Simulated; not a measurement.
# Te4In4Br4, PBE with spin-orbit coupling: a self-consistent calculation at fixed positions

Program: an electronic-structure code (development build), plane waves with its own PAW datasets. The cell is strained, with displaced atoms. It was generated, and needn't be a real material.

## Input

Lengths are in Å, energies in eV and positions fractional. Keys for the starting density, mixing and convergence are left out.

```yaml
crystal:
  lattice:
    - [7.22866, 0.031456, -0.307747]
    - [0.032428, 7.926817, 0.318435]
    - [3.116378, 0.325607, 7.187149]
  atoms:
    - { symbol: Te, position: [0.773834, 0.122067, 0.431201] }
    - { symbol: Te, position: [0.715002, 0.623694, 0.045651] }
    - { symbol: Te, position: [0.214334, 0.880908, 0.563231] }
    - { symbol: Te, position: [0.276067, 0.36179, 0.958881] }
    - { symbol: In, position: [0.849458, 0.317048, 0.123802] }
    - { symbol: In, position: [0.656758, 0.790919, 0.386945] }
    - { symbol: In, position: [0.163087, 0.693947, 0.860235] }
    - { symbol: In, position: [0.374666, 0.187601, 0.597581] }
    - { symbol: Br, position: [0.742995, 0.111786, 0.892768] }
    - { symbol: Br, position: [0.738078, 0.600741, 0.60465] }
    - { symbol: Br, position: [0.238496, 0.899935, 0.098325] }
    - { symbol: Br, position: [0.274875, 0.407053, 0.414951] }
kpoints:
  mp_grid: { grid: [3, 3, 3], shift: [0.0, 0.5, 0.0] }
magnetization:
  noncollinear: true
  spin_orbit: true
scf:
  occupations: { method: fermi_dirac, width: 0.1295 }
hamiltonian:
  pseudopotentials: { kind: paw_fr }
  xc: pbe
basis:
  ecutwfc: 420
```

## Result

- Free energy: -61469.3286 eV per cell, -5122.4441 eV per atom (its zero depends on the PAW datasets)
- Energy extrapolated to zero smearing: -61469.3244 eV per cell
- Valence electrons: 144
- k-points at the start of the run: 14
- Spin: spinor wavefunctions, with every site's spin moment under 0.01 μB

Electrons near each atom are the smooth valence density's integral over a sphere (radii in Å: Te 1.40, In 1.40, Br 1.40). The spheres may overlap, only waves up to 11 Å⁻¹ are summed, and the values aren't ionic charges.

| Atom | Electrons |
|---|---|
| Te 1 | 14.16 |
| Te 2 | 14.06 |
| Te 3 | 14.16 |
| Te 4 | 14.02 |
| In 5 | 11.45 |
| In 6 | 11.41 |
| In 7 | 11.42 |
| In 8 | 11.47 |
| Br 9 | 6.01 |
| Br 10 | 6.12 |
| Br 11 | 6.02 |
| Br 12 | 6.11 |

Long-wave Fourier components of the smooth valence density, as its integral over the cell times exp(-iG·r), in electrons:

| h k l | d, Å | Re | Im |
|---|---|---|---|
| 0 1 0 | 7.906 | -0.36 | -0.44 |
| 0 0 1 | 7.295 | -1.39 | -0.05 |
| 1 0 0 | 6.753 | -3.05 | 1.00 |
| 1 0 1 | 6.184 | 39.7 | -0.45 |
| 0 1 1 | 5.598 | -35.5 | -0.49 |
| 1 -1 0 | 5.196 | -0.87 | -3.44 |
| 0 1 -1 | 5.152 | -27.6 | -1.95 |
| 1 1 0 | 5.076 | -0.27 | -0.30 |
| 1 1 1 | 4.990 | -17.7 | -2.59 |
| 1 -1 1 | 4.759 | 18.7 | -0.97 |
| 1 0 -1 | 4.253 | -16.8 | -0.11 |
| 0 2 0 | 3.953 | -23.0 | -1.48 |
| 1 -1 -1 | 3.848 | -13.8 | 4.05 |
| 1 0 2 | 3.836 | -8.59 | -2.17 |

This state isn't known to be the ground state.
